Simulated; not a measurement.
# Se8Lu4Cd2, r2SCAN: a self-consistent calculation at fixed positions

Program: an electronic-structure code (development build), plane waves with its own PAW datasets. The cell is a known structure type with other elements put in, at an estimated volume. It was generated, and needn't be a real material.

## Input

Lengths are in Å, energies in eV and positions fractional. Keys for the starting density, mixing and convergence are left out.

```yaml
crystal:
  lattice:
    - [0.0, 5.683658, 5.683658]
    - [5.683658, 0.0, 5.683658]
    - [5.683658, 5.683658, 0.0]
  atoms:
    - { symbol: Se, position: [0.378, 0.378, 0.378] }
    - { symbol: Se, position: [0.384, 0.872, 0.872] }
    - { symbol: Se, position: [0.378, 0.378, 0.866] }
    - { symbol: Se, position: [0.872, 0.384, 0.872] }
    - { symbol: Se, position: [0.866, 0.378, 0.378] }
    - { symbol: Se, position: [0.872, 0.872, 0.872] }
    - { symbol: Se, position: [0.378, 0.866, 0.378] }
    - { symbol: Se, position: [0.872, 0.872, 0.384] }
    - { symbol: Lu, position: [0.625, 0.625, 0.625] }
    - { symbol: Lu, position: [0.125, 0.625, 0.625] }
    - { symbol: Lu, position: [0.625, 0.625, 0.125] }
    - { symbol: Lu, position: [0.625, 0.125, 0.625] }
    - { symbol: Cd, position: [0.0, 0.0, 0.0] }
    - { symbol: Cd, position: [0.25, 0.25, 0.25] }
kpoints:
  mp_grid: { grid: [3, 3, 3], shift: [0.0, 0.0, 0.0] }
magnetization:
  spin_polarized: false
scf:
  occupations: { method: fermi_dirac, width: 0.0126 }
  lower_state_search: "off"
hamiltonian:
  pseudopotentials: { kind: paw }
  xc: r2scan
basis:
  ecutwfc: 500
```

## Result

- Free energy: -119359.7625 eV per cell, -8525.6973 eV per atom (its zero depends on the PAW datasets)
- Energy extrapolated to zero smearing: -119359.7625 eV per cell
- Valence electrons: 268
- k-points at the start of the run: 4
- Spin: not polarised

Electrons near each atom are the smooth valence density's integral over a sphere (radii in Å: Se 1.40, Lu 1.40, Cd 1.40). The spheres may overlap, only waves up to 11 Å⁻¹ are summed, and the values aren't ionic charges.

| Atom | Electrons |
|---|---|
| Se 1 | 15.23 |
| Se 2 | 15.23 |
| Se 3 | 15.23 |
| Se 4 | 15.23 |
| Se 5 | 15.23 |
| Se 6 | 15.23 |
| Se 7 | 15.23 |
| Se 8 | 15.23 |
| Lu 9 | 22.75 |
| Lu 10 | 22.75 |
| Lu 11 | 22.75 |
| Lu 12 | 22.75 |
| Cd 13 | 18.89 |
| Cd 14 | 18.89 |

Long-wave Fourier components of the smooth valence density, as its integral over the cell times exp(-iG·r), in electrons:

| h k l | d, Å | Re | Im |
|---|---|---|---|
| 0 0 1 | 6.563 | -16.2 | 16.2 |
| 0 1 0 | 6.563 | -16.2 | 16.2 |
| 1 0 0 | 6.563 | -16.2 | 16.2 |
| 1 1 1 | 6.563 | -16.2 | -16.2 |
| 0 1 -1 | 4.019 | 31.3 | 0.00 |
| 1 0 -1 | 4.019 | 31.3 | 0.00 |
| 1 1 2 | 4.019 | 31.3 | 0.00 |
| 1 2 1 | 4.019 | 31.3 | 0.00 |
| 1 -1 0 | 4.019 | 31.3 | 0.00 |
| 2 1 1 | 4.019 | 31.3 | 0.00 |
| 0 1 2 | 3.427 | 39.9 | 39.9 |
| 0 2 1 | 3.427 | 39.9 | 39.9 |
| 1 0 2 | 3.427 | 39.9 | 39.9 |
| 1 1 -1 | 3.427 | 39.9 | -39.9 |

This state isn't known to be the ground state.
